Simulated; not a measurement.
# B4N4, PBE: a self-consistent calculation at fixed positions

Program: an electronic-structure code (development build), plane waves with its own PAW datasets. The cell is disordered. It was generated, and needn't be a real material.

## Input

Lengths are in Å, energies in eV and positions fractional. Keys for the starting density, mixing and convergence are left out.

```yaml
crystal:
  lattice:
    - [4.36071, 0.370597, -0.471884]
    - [-0.424955, 3.344649, 0.534624]
    - [0.193474, -0.848234, 5.117332]
  atoms:
    - { symbol: B, position: [0.69469, 0.897273, 0.403872] }
    - { symbol: B, position: [0.675569, 0.845854, 0.875391] }
    - { symbol: B, position: [0.075366, 0.057267, 0.15335] }
    - { symbol: B, position: [0.537333, 0.377438, 0.151368] }
    - { symbol: "N", position: [0.155801, 0.948547, 0.561861] }
    - { symbol: "N", position: [0.845151, 0.353915, 0.678328] }
    - { symbol: "N", position: [0.208087, 0.624446, 0.88841] }
    - { symbol: "N", position: [0.403653, 0.462359, 0.559835] }
kpoints:
  mp_grid: { grid: [4, 5, 4], shift: [0.5, 0.0, 0.0] }
magnetization:
  spin_polarized: false
scf:
  occupations: { method: fermi_dirac }
  lower_state_search: "off"
hamiltonian:
  pseudopotentials: { kind: paw }
  xc: pbe
basis:
  ecutwfc: 420
```

## Result

- Free energy: -2136.5830 eV per cell, -267.0729 eV per atom (its zero depends on the PAW datasets)
- Energy extrapolated to zero smearing: -2136.5287 eV per cell
- Valence electrons: 32
- k-points at the start of the run: 40
- Spin: not polarised

Electrons near each atom are the smooth valence density's integral over a sphere (radii in Å: B 1.15, N 1.02). The spheres may overlap, only waves up to 11 Å⁻¹ are summed, and the values aren't ionic charges.

| Atom | Electrons |
|---|---|
| B 1 | 2.23 |
| B 2 | 2.17 |
| B 3 | 2.13 |
| B 4 | 2.25 |
| N 5 | 4.35 |
| N 6 | 4.37 |
| N 7 | 4.37 |
| N 8 | 4.34 |

Long-wave Fourier components of the smooth valence density, as its integral over the cell times exp(-iG·r), in electrons:

| h k l | d, Å | Re | Im |
|---|---|---|---|
| 0 0 1 | 5.173 | -4.25 | 6.51 |
| 1 0 0 | 4.379 | 0.58 | -3.10 |
| 1 0 -1 | 3.489 | -0.53 | -1.75 |
| 0 1 0 | 3.408 | -2.47 | 0.46 |
| 1 0 1 | 3.213 | 1.58 | 2.33 |
| 0 1 -1 | 2.866 | -0.46 | 5.31 |
| 0 1 1 | 2.826 | -1.31 | -1.38 |
| 1 -1 0 | 2.769 | 0.32 | 0.35 |
| 1 1 0 | 2.616 | 6.15 | 0.54 |
| 0 0 2 | 2.586 | 2.47 | -3.20 |
| 1 -1 -1 | 2.483 | -2.01 | 5.57 |
| 1 -1 1 | 2.401 | -3.35 | -1.39 |
| 1 1 -1 | 2.394 | -2.92 | 0.14 |
| 1 0 -2 | 2.313 | -1.57 | -3.41 |

This state isn't known to be the ground state.
